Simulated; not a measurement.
# S4Ge3Ta, PBE: a self-consistent calculation at fixed positions

Program: an electronic-structure code (development build), plane waves with its own PAW datasets. The cell is a known structure type with other elements put in, at an estimated volume. It was generated, and needn't be a real material.

## Input

Lengths are in Å, energies in eV and positions fractional. Keys for the starting density, mixing and convergence are left out.

```yaml
crystal:
  lattice:
    - [-3.581475, 3.581475, 3.581475]
    - [3.581475, -3.581475, 3.581475]
    - [3.581475, 3.581475, -3.581475]
  atoms:
    - { symbol: S, position: [0.36, 0.36, 0.36] }
    - { symbol: S, position: [0.64, 0.0, 0.0] }
    - { symbol: S, position: [0.0, 0.0, 0.64] }
    - { symbol: S, position: [0.0, 0.64, 0.0] }
    - { symbol: Ge, position: [0.0, 0.5, 0.5] }
    - { symbol: Ge, position: [0.5, 0.0, 0.5] }
    - { symbol: Ge, position: [0.5, 0.5, 0.0] }
    - { symbol: Ta, position: [0.0, 0.0, 0.0] }
kpoints:
  mp_grid: { grid: [4, 4, 4], shift: [0.5, 0.5, 0.5] }
magnetization:
  spin_polarized: false
scf:
  occupations: { method: fermi_dirac }
  lower_state_search: "off"
hamiltonian:
  pseudopotentials: { kind: paw }
  xc: pbe
basis:
  ecutwfc: 420
```

## Result

- Free energy: -26425.6915 eV per cell, -3303.2114 eV per atom (its zero depends on the PAW datasets)
- Energy extrapolated to zero smearing: -26425.6041 eV per cell
- Valence electrons: 79
- k-points at the start of the run: 6
- Spin: not polarised

Electrons near each atom are the smooth valence density's integral over a sphere (radii in Å: S 1.32, Ge 1.40, Ta 1.40). The spheres may overlap, only waves up to 11 Å⁻¹ are summed, and the values aren't ionic charges.

| Atom | Electrons |
|---|---|
| S 1 | 5.37 |
| S 2 | 5.37 |
| S 3 | 5.37 |
| S 4 | 5.37 |
| Ge 5 | 12.32 |
| Ge 6 | 12.32 |
| Ge 7 | 12.32 |
| Ta 8 | 11.73 |

Long-wave Fourier components of the smooth valence density, as its integral over the cell times exp(-iG·r), in electrons:

| h k l | d, Å | Re | Im |
|---|---|---|---|
| 0 0 1 | 5.065 | 1.26 | 0.00 |
| 0 1 0 | 5.065 | 1.26 | 0.00 |
| 0 1 -1 | 5.065 | 1.26 | 0.00 |
| 1 0 0 | 5.065 | 1.26 | 0.00 |
| 1 0 -1 | 5.065 | 1.26 | 0.00 |
| 1 -1 0 | 5.065 | 1.26 | 0.00 |
| 1 1 -1 | 3.582 | 30.6 | 0.00 |
| 1 -1 1 | 3.582 | 30.6 | 0.00 |
| 1 -1 -1 | 3.582 | 30.6 | 0.00 |
| 0 1 1 | 2.924 | -4.18 | 6.37 |
| 0 1 -2 | 2.924 | -4.18 | 6.37 |
| 1 0 1 | 2.924 | -4.18 | 6.37 |
| 1 0 -2 | 2.924 | -4.18 | 6.37 |
| 1 -2 0 | 2.924 | -4.18 | 6.37 |

This state isn't known to be the ground state.
